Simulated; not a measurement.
# Sr2Au4, PBE: a self-consistent calculation at fixed positions

Program: an electronic-structure code (development build), plane waves with its own PAW datasets. The cell is a known structure type with other elements put in, then strained and with its atoms displaced. It was generated, and needn't be a real material.

## Input

Lengths are in Å, energies in eV and positions fractional. Keys for the starting density, mixing and convergence are left out.

```yaml
crystal:
  lattice:
    - [-2.387115, 4.14893, 3.926221]
    - [4.835222, 0.014942, 0.022379]
    - [2.411488, 4.225968, -3.988118]
  atoms:
    - { symbol: Sr, position: [0.260999, 0.057665, 0.160388] }
    - { symbol: Sr, position: [0.73031, 0.972956, 0.812734] }
    - { symbol: Au, position: [0.276977, 0.31055, 0.597957] }
    - { symbol: Au, position: [0.913163, 0.315357, 0.258776] }
    - { symbol: Au, position: [0.729361, 0.679137, 0.414569] }
    - { symbol: Au, position: [0.114017, 0.693506, 0.77271] }
kpoints:
  mp_grid: { grid: [3, 4, 3], shift: [0.5, 0.5, 0.5] }
magnetization:
  spin_polarized: false
scf:
  occupations: { method: fermi_dirac }
  lower_state_search: "off"
hamiltonian:
  pseudopotentials: { kind: paw }
  xc: pbe
basis:
  ecutwfc: 420
```

## Result

- Free energy: -59689.4557 eV per cell, -9948.2426 eV per atom (its zero depends on the PAW datasets)
- Energy extrapolated to zero smearing: -59689.4323 eV per cell
- Valence electrons: 96
- k-points at the start of the run: 18
- Spin: not polarised

Electrons near each atom are the smooth valence density's integral over a sphere (radii in Å: Sr 1.40, Au 1.40). The spheres may overlap, only waves up to 11 Å⁻¹ are summed, and the values aren't ionic charges.

| Atom | Electrons |
|---|---|
| Sr 1 | 8.01 |
| Sr 2 | 7.99 |
| Au 3 | 17.87 |
| Au 4 | 17.84 |
| Au 5 | 17.84 |
| Au 6 | 17.85 |

Long-wave Fourier components of the smooth valence density, as the integral over the cell of the density times exp(-iG·r), in electrons:

| h k l | d, Å | Re | Im |
|---|---|---|---|
| 0 0 1 | 5.804 | -19.3 | 1.55 |
| 1 0 0 | 5.717 | 20.3 | -2.23 |
| 0 1 1 | 4.198 | -0.27 | 3.31 |
| 1 0 1 | 4.187 | 26.0 | -5.88 |
| 1 -1 0 | 4.176 | 5.51 | 0.22 |
| 0 1 0 | 4.146 | -10.6 | -1.25 |
| 1 -1 -1 | 4.112 | -24.1 | 0.04 |
| 1 0 -1 | 3.968 | -17.4 | -1.05 |
| 0 1 2 | 2.953 | -23.5 | -0.92 |
| 1 -1 1 | 2.950 | -17.7 | -1.25 |
| 1 1 1 | 2.942 | -20.9 | 4.24 |
| 2 -1 0 | 2.915 | -28.7 | 1.74 |
| 0 0 2 | 2.902 | -18.1 | 2.88 |
| 0 1 -1 | 2.899 | 22.7 | 0.12 |

This state isn't known to be the ground state.
